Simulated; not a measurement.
# Hf2Ge2Te2, r2SCAN: a self-consistent calculation at fixed positions

Program: an electronic-structure code (development build), plane waves with its own PAW datasets. The cell is a known structure type with other elements put in, then strained and with its atoms displaced. It was generated, and needn't be a real material.

## Input

Lengths are in Å, energies in eV and positions fractional. Keys for the starting density, mixing and convergence are left out.

```yaml
crystal:
  lattice:
    - [3.899577, -0.04514, 0.006438]
    - [-0.04514, 3.718537, 0.176778]
    - [0.017068, 0.468678, 9.549267]
  atoms:
    - { symbol: Hf, position: [0.979304, 0.525578, 0.223161] }
    - { symbol: Hf, position: [0.497759, 0.996254, 0.800868] }
    - { symbol: Ge, position: [0.989026, 0.974489, 0.002406] }
    - { symbol: Ge, position: [0.463457, 0.507002, 0.021616] }
    - { symbol: Te, position: [0.010745, 0.487388, 0.634226] }
    - { symbol: Te, position: [0.493719, 0.976433, 0.355648] }
kpoints:
  mp_grid: { grid: [5, 5, 2], shift: [0.0, 0.0, 0.5] }
magnetization:
  spin_polarized: false
scf:
  occupations: { method: gaussian, width: 0.0275 }
  lower_state_search: "off"
hamiltonian:
  pseudopotentials: { kind: paw }
  xc: r2scan
basis:
  ecutwfc: 500
```

## Result

- Free energy: -54065.1019 eV per cell, -9010.8503 eV per atom (its zero depends on the PAW datasets)
- Energy extrapolated to zero smearing: -54065.1017 eV per cell
- Valence electrons: 112
- k-points at the start of the run: 25
- Spin: not polarised

Electrons near each atom are the smooth valence density's integral over a sphere (radii in Å: Hf 1.40, Ge 1.40, Te 1.40). The spheres may overlap, only waves up to 11 Å⁻¹ are summed, and the values aren't ionic charges.

| Atom | Electrons |
|---|---|
| Hf 1 | 24.00 |
| Hf 2 | 23.84 |
| Ge 3 | 13.30 |
| Ge 4 | 13.26 |
| Te 5 | 14.15 |
| Te 6 | 14.25 |

Long-wave Fourier components of the smooth valence density, as its integral over the cell times exp(-iG·r), in electrons:

| h k l | d, Å | Re | Im |
|---|---|---|---|
| 0 0 1 | 9.516 | 19.3 | -3.53 |
| 0 0 2 | 4.758 | -19.0 | 1.89 |
| 1 0 0 | 3.899 | 0.10 | -0.66 |
| 0 1 0 | 3.705 | 0.02 | 6.58 |
| 1 0 1 | 3.614 | -0.36 | -19.8 |
| 1 0 -1 | 3.601 | -5.63 | 18.6 |
| 0 1 1 | 3.571 | 8.02 | 24.1 |
| 0 1 -1 | 3.345 | -1.20 | -18.7 |
| 0 0 3 | 3.172 | 12.6 | 2.70 |
| 0 1 2 | 3.070 | 0.11 | 36.3 |
| 1 0 2 | 3.023 | -0.58 | -35.8 |
| 1 0 -2 | 3.008 | -0.66 | 29.2 |
| 0 1 -2 | 2.795 | 2.49 | -35.8 |
| 1 -1 0 | 2.718 | -30.7 | -0.69 |

This state isn't known to be the ground state.
